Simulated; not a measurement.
# Pb2Sb2O3Cl2, a composed functional: a self-consistent calculation at fixed positions

Program: an electronic-structure code (development build), plane waves with its own PAW datasets. The cell is a crystal's, with a point defect. It was generated, and needn't be a real material.

## Input

Lengths are in Å, energies in eV and positions fractional. Keys for the starting density, mixing and convergence are left out.

```yaml
crystal:
  lattice:
    - [5.800927, -0.017604, -0.023758]
    - [2.9197, -6.228313, -0.074159]
    - [0.0231, -0.055419, -5.464213]
  atoms:
    - { symbol: Pb, position: [0.397288, 0.214138, 0.720267] }
    - { symbol: Pb, position: [0.617999, 0.769378, 0.23157] }
    - { symbol: Sb, position: [0.047366, 0.881266, 0.760149] }
    - { symbol: Sb, position: [0.9597, 0.179464, 0.233455] }
    - { symbol: O, position: [0.185659, 0.019608, 0.024819] }
    - { symbol: O, position: [0.76756, 0.022067, 0.486172] }
    - { symbol: O, position: [0.216929, 0.984887, 0.508991] }
    - { symbol: Cl, position: [0.753127, 0.498861, 0.767468] }
    - { symbol: Cl, position: [0.252871, 0.481503, 0.243212] }
kpoints:
  mp_grid: { grid: [4, 3, 4], shift: [0.5, 0.0, 0.0] }
magnetization:
  spin_polarized: false
scf:
  occupations: { method: gaussian, width: 0.092 }
  lower_state_search: "off"
hamiltonian:
  pseudopotentials: { kind: paw }
  xc: { exchange: { pbe: 0.23, rpbe: 0.77 }, correlation: lda }
total_charge: -1
basis:
  ecutwfc: 420
```

## Result

- Free energy: -41050.9689 eV per cell, -4561.2188 eV per atom (its zero depends on the PAW datasets)
- Energy extrapolated to zero smearing: -41050.9602 eV per cell
- Valence electrons: 91
- k-points at the start of the run: 24
- Spin: not polarised

Electrons near each atom are the smooth valence density's integral over a sphere (radii in Å: Pb 1.40, Sb 1.40, O 0.95, Cl 1.28). The spheres may overlap, only waves up to 11 Å⁻¹ are summed, and the values aren't ionic charges.

| Atom | Electrons |
|---|---|
| Pb 1 | 11.90 |
| Pb 2 | 11.86 |
| Sb 3 | 13.35 |
| Sb 4 | 13.73 |
| O 5 | 5.96 |
| O 6 | 5.70 |
| O 7 | 5.79 |
| Cl 8 | 6.27 |
| Cl 9 | 6.27 |

Long-wave Fourier components of the smooth valence density, as its integral over the cell times exp(-iG·r), in electrons:

| h k l | d, Å | Re | Im |
|---|---|---|---|
| 0 1 0 | 6.218 | 23.7 | -4.34 |
| 0 0 1 | 5.463 | -3.36 | -1.10 |
| 1 1 0 | 5.269 | 5.93 | -9.16 |
| 1 0 0 | 5.245 | 10.4 | -4.50 |
| 0 1 1 | 4.146 | -4.35 | 5.24 |
| 0 1 -1 | 4.064 | -5.74 | -1.49 |
| 1 1 1 | 3.823 | -14.7 | -4.43 |
| 1 0 -1 | 3.785 | -5.38 | -1.74 |
| 1 0 1 | 3.782 | 10.6 | -3.07 |
| 1 1 -1 | 3.763 | 15.3 | -10.1 |
| 1 2 0 | 3.382 | 13.1 | -3.73 |
| 1 -1 0 | 3.363 | 17.8 | -3.65 |
| 0 2 0 | 3.109 | 1.34 | -0.04 |
| 1 2 1 | 2.904 | -37.9 | -1.19 |

This state isn't known to be the ground state.
